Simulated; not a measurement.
# S4N4C4Ca2, r2SCAN: a self-consistent calculation at fixed positions

Program: an electronic-structure code (development build), plane waves with its own PAW datasets. The cell is disordered. It was generated, and needn't be a real material.

## Input

Lengths are in Å, energies in eV and positions fractional. Keys for the starting density, mixing and convergence are left out.

```yaml
crystal:
  lattice:
    - [6.842541, -0.007999, 0.373732]
    - [1.109228, 6.189898, 0.988461]
    - [0.515872, -1.123081, 5.889848]
  atoms:
    - { symbol: S, position: [0.362577, 0.916954, 0.191034] }
    - { symbol: S, position: [0.332304, 0.310229, 0.554875] }
    - { symbol: S, position: [0.092332, 0.280388, 0.24488] }
    - { symbol: S, position: [0.015253, 0.224523, 0.826194] }
    - { symbol: "N", position: [0.371937, 0.228925, 0.941581] }
    - { symbol: "N", position: [0.641584, 0.362452, 0.682123] }
    - { symbol: "N", position: [0.693279, 0.117614, 0.926932] }
    - { symbol: "N", position: [0.378882, 0.559925, 0.031854] }
    - { symbol: C, position: [0.133469, 0.721706, 0.539556] }
    - { symbol: C, position: [0.563881, 0.487259, 0.305129] }
    - { symbol: C, position: [0.895464, 0.519079, 0.55269] }
    - { symbol: C, position: [0.836184, 0.071652, 0.512189] }
    - { symbol: Ca, position: [0.510839, 0.828974, 0.666049] }
    - { symbol: Ca, position: [0.951744, 0.764348, 0.115102] }
kpoints:
  mp_grid: { grid: [3, 3, 3], shift: [0.0, 0.5, 0.0] }
magnetization:
  spin_polarized: false
scf:
  occupations: { method: fermi_dirac, width: 0.0878 }
  lower_state_search: "off"
hamiltonian:
  pseudopotentials: { kind: paw }
  xc: r2scan
basis:
  ecutwfc: 500
```

## Result

- Free energy: -9776.8033 eV per cell, -698.3431 eV per atom (its zero depends on the PAW datasets)
- Energy extrapolated to zero smearing: -9776.6754 eV per cell
- Valence electrons: 80
- k-points at the start of the run: 14
- Spin: not polarised

Electrons near each atom are the smooth valence density's integral over a sphere (radii in Å: S 1.32, N 1.02, C 1.06, Ca 1.40). The spheres may overlap, only waves up to 11 Å⁻¹ are summed, and the values aren't ionic charges.

| Atom | Electrons |
|---|---|
| S 1 | 4.97 |
| S 2 | 4.91 |
| S 3 | 4.95 |
| S 4 | 4.90 |
| N 5 | 4.23 |
| N 6 | 4.20 |
| N 7 | 4.22 |
| N 8 | 4.23 |
| C 9 | 3.00 |
| C 10 | 2.93 |
| C 11 | 3.03 |
| C 12 | 2.97 |
| Ca 13 | 8.23 |
| Ca 14 | 8.18 |

Long-wave Fourier components of the smooth valence density, as the integral over the cell of the density times exp(-iG·r), in electrons:

| h k l | d, Å | Re | Im |
|---|---|---|---|
| 1 0 0 | 6.669 | -4.30 | -3.11 |
| 0 1 0 | 6.255 | -0.63 | -3.59 |
| 0 0 1 | 5.955 | 1.24 | 4.00 |
| 1 1 0 | 5.053 | -0.46 | 2.23 |
| 1 0 1 | 4.799 | -5.15 | -11.1 |
| 0 1 -1 | 4.404 | -2.89 | -2.89 |
| 0 1 1 | 4.227 | 10.3 | 0.81 |
| 1 -1 0 | 4.191 | 0.28 | 1.78 |
| 1 0 -1 | 4.154 | 6.26 | 5.26 |
| 1 1 1 | 4.006 | 2.99 | 6.99 |
| 1 1 -1 | 3.715 | -1.99 | 6.78 |
| 1 -1 1 | 3.635 | -2.52 | -6.08 |
| 2 0 0 | 3.334 | 10.5 | 6.29 |
| 1 -1 -1 | 3.252 | 8.31 | 3.81 |

This state isn't known to be the ground state.
